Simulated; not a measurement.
# F6FeSn, PBE with spin-orbit coupling: a self-consistent calculation at fixed positions

Program: an electronic-structure code (development build), plane waves with its own PAW datasets. The cell is strained, with displaced atoms. It was generated, and needn't be a real material.

## Input

Lengths are in Å, energies in eV and positions fractional. Keys for the starting density, mixing and convergence are left out.

```yaml
crystal:
  lattice:
    - [5.286774, -0.001576, 0.011115]
    - [-2.644752, 4.548548, -0.015675]
    - [-2.633955, 1.506316, 4.73231]
  atoms:
    - { symbol: F, position: [0.461802, 0.996585, 0.27032] }
    - { symbol: F, position: [0.002074, 0.118648, 0.289377] }
    - { symbol: F, position: [0.83253, 0.629809, 0.204899] }
    - { symbol: F, position: [0.616958, 0.071069, 0.768392] }
    - { symbol: F, position: [0.012051, 0.755648, 0.788063] }
    - { symbol: F, position: [0.214404, 0.379521, 0.805073] }
    - { symbol: Fe, position: [0.485104, 0.510118, 0.477039], spin: 4, spin_axis: [1.0, -0.0003, 0.0021] }
    - { symbol: Sn, position: [0.988129, 0.005995, 0.003146] }
kpoints:
  mp_grid: { grid: [4, 4, 4], shift: [0.5, 0.5, 0.0] }
magnetization:
  noncollinear: true
  spin_orbit: true
scf:
  occupations: { method: fermi_dirac, width: 0.026 }
hamiltonian:
  pseudopotentials: { kind: paw_fr }
  xc: pbe
basis:
  ecutwfc: 420
```

## Result

- Free energy: -15354.8201 eV per cell, -1919.3525 eV per atom (its zero depends on the PAW datasets)
- Energy extrapolated to zero smearing: -15354.8200 eV per cell
- Valence electrons: 72
- k-points at the start of the run: 64
- Spin: spinor wavefunctions
- Total spin moment of the cell: about (0.9, -3.6, 1.5) μB

Electrons near each atom are the smooth valence density's integral over a sphere (radii in Å: F 0.96, Fe 1.40, Sn 1.40). The spheres may overlap, only waves up to 11 Å⁻¹ are summed, and the values aren't ionic charges. The spin moments are the program's own, under a smooth weight round each atom that overlaps its neighbours', so an atom can show some of a neighbour's spin and they needn't add up to the total.

| Atom | Electrons | Spin moment (x, y, z), μB |
|---|---|---|
| F 1 | 6.63 | 0.02, -0.08, 0.04 |
| F 2 | 6.73 | 0.01, -0.04, 0.01 |
| F 3 | 6.84 | 0.01, -0.02, 0.01 |
| F 4 | 6.75 | 0.01, -0.05, 0.02 |
| F 5 | 6.63 | 0.01, -0.04, 0.02 |
| F 6 | 6.76 | 0.01, -0.03, 0.01 |
| Fe 7 | 14.40 | 0.75, -3.16, 1.35 |
| Sn 8 | 13.55 | 0.00, -0.01, 0.00 |

Long-wave Fourier components of the smooth valence density, as its integral over the cell times exp(-iG·r), in electrons:

| h k l | d, Å | Re | Im |
|---|---|---|---|
| 0 0 1 | 4.741 | 1.21 | -2.21 |
| 1 0 0 | 4.352 | 3.53 | 1.03 |
| 1 -1 -1 | 4.345 | 1.27 | 2.57 |
| 0 1 0 | 4.337 | 5.10 | 0.19 |
| 1 -1 0 | 3.856 | 19.0 | 0.76 |
| 1 0 -1 | 3.842 | 17.8 | 0.52 |
| 0 1 1 | 3.824 | 18.9 | -2.51 |
| 1 0 1 | 2.808 | 24.2 | 2.79 |
| 0 1 -1 | 2.807 | 14.0 | 3.51 |
| 1 -1 -2 | 2.799 | 26.3 | 1.51 |
| 2 -1 -1 | 2.643 | 4.09 | 5.34 |
| 1 -2 -1 | 2.631 | 5.25 | 6.65 |
| 1 1 0 | 2.629 | 5.93 | 7.08 |
| 1 -1 1 | 2.422 | -5.37 | -6.48 |

This state isn't known to be the ground state.
